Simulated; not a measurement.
# YPd2Si, r2SCAN: a self-consistent calculation at fixed positions

Program: an electronic-structure code (development build), plane waves with its own PAW datasets. The cell is a known structure type with other elements put in, then strained and with its atoms displaced. It was generated, and needn't be a real material.

## Input

Lengths are in Å, energies in eV and positions fractional. Keys for the starting density, mixing and convergence are left out.

```yaml
crystal:
  lattice:
    - [-0.005234, 3.276278, 3.28178]
    - [3.273627, -0.000493, 3.27704]
    - [3.272076, 3.269986, 0.001058]
  atoms:
    - { symbol: "Y", position: [0.472734, 0.494988, 0.531337] }
    - { symbol: Pd, position: [0.248322, 0.222003, 0.248705] }
    - { symbol: Pd, position: [0.740887, 0.720715, 0.753498] }
    - { symbol: Si, position: [0.979745, 0.018125, 0.993792] }
kpoints:
  mp_grid: { grid: [5, 5, 5], shift: [0.0, 0.0, 0.0] }
magnetization:
  spin_polarized: false
scf:
  occupations: { method: fermi_dirac }
  lower_state_search: "off"
hamiltonian:
  pseudopotentials: { kind: paw }
  xc: r2scan
basis:
  ecutwfc: 500
```

## Result

- Free energy: -18473.0401 eV per cell, -4618.2600 eV per atom (its zero depends on the PAW datasets)
- Energy extrapolated to zero smearing: -18473.0051 eV per cell
- Valence electrons: 51
- k-points at the start of the run: 63
- Spin: not polarised

Electrons near each atom are the smooth valence density's integral over a sphere (radii in Å: Y 1.40, Pd 1.40, Si 1.40). The spheres may overlap, only waves up to 11 Å⁻¹ are summed, and the values aren't ionic charges.

| Atom | Electrons |
|---|---|
| Y 1 | 9.03 |
| Pd 2 | 17.41 |
| Pd 3 | 17.41 |
| Si 4 | 3.15 |

Long-wave Fourier components of the smooth valence density, as the integral over the cell of the density times exp(-iG·r), in electrons:

| h k l | d, Å | Re | Im |
|---|---|---|---|
| 1 0 0 | 3.789 | -5.39 | -0.93 |
| 0 1 0 | 3.782 | -4.96 | -0.42 |
| 1 1 1 | 3.781 | -4.51 | 0.14 |
| 0 0 1 | 3.779 | -4.29 | 1.37 |
| 1 1 0 | 3.279 | -17.4 | -4.14 |
| 0 1 1 | 3.276 | -17.6 | -5.40 |
| 1 0 1 | 3.273 | -17.9 | -0.59 |
| 2 1 1 | 2.319 | 21.4 | 5.01 |
| 1 0 -1 | 2.319 | 21.8 | 2.06 |
| 1 -1 0 | 2.318 | 21.8 | -2.08 |
| 1 2 1 | 2.316 | 20.6 | 6.97 |
| 0 1 -1 | 2.314 | 21.6 | 4.15 |
| 1 1 2 | 2.313 | 21.5 | 2.94 |
| 2 1 0 | 1.979 | -1.91 | -0.82 |

This state isn't known to be the ground state.
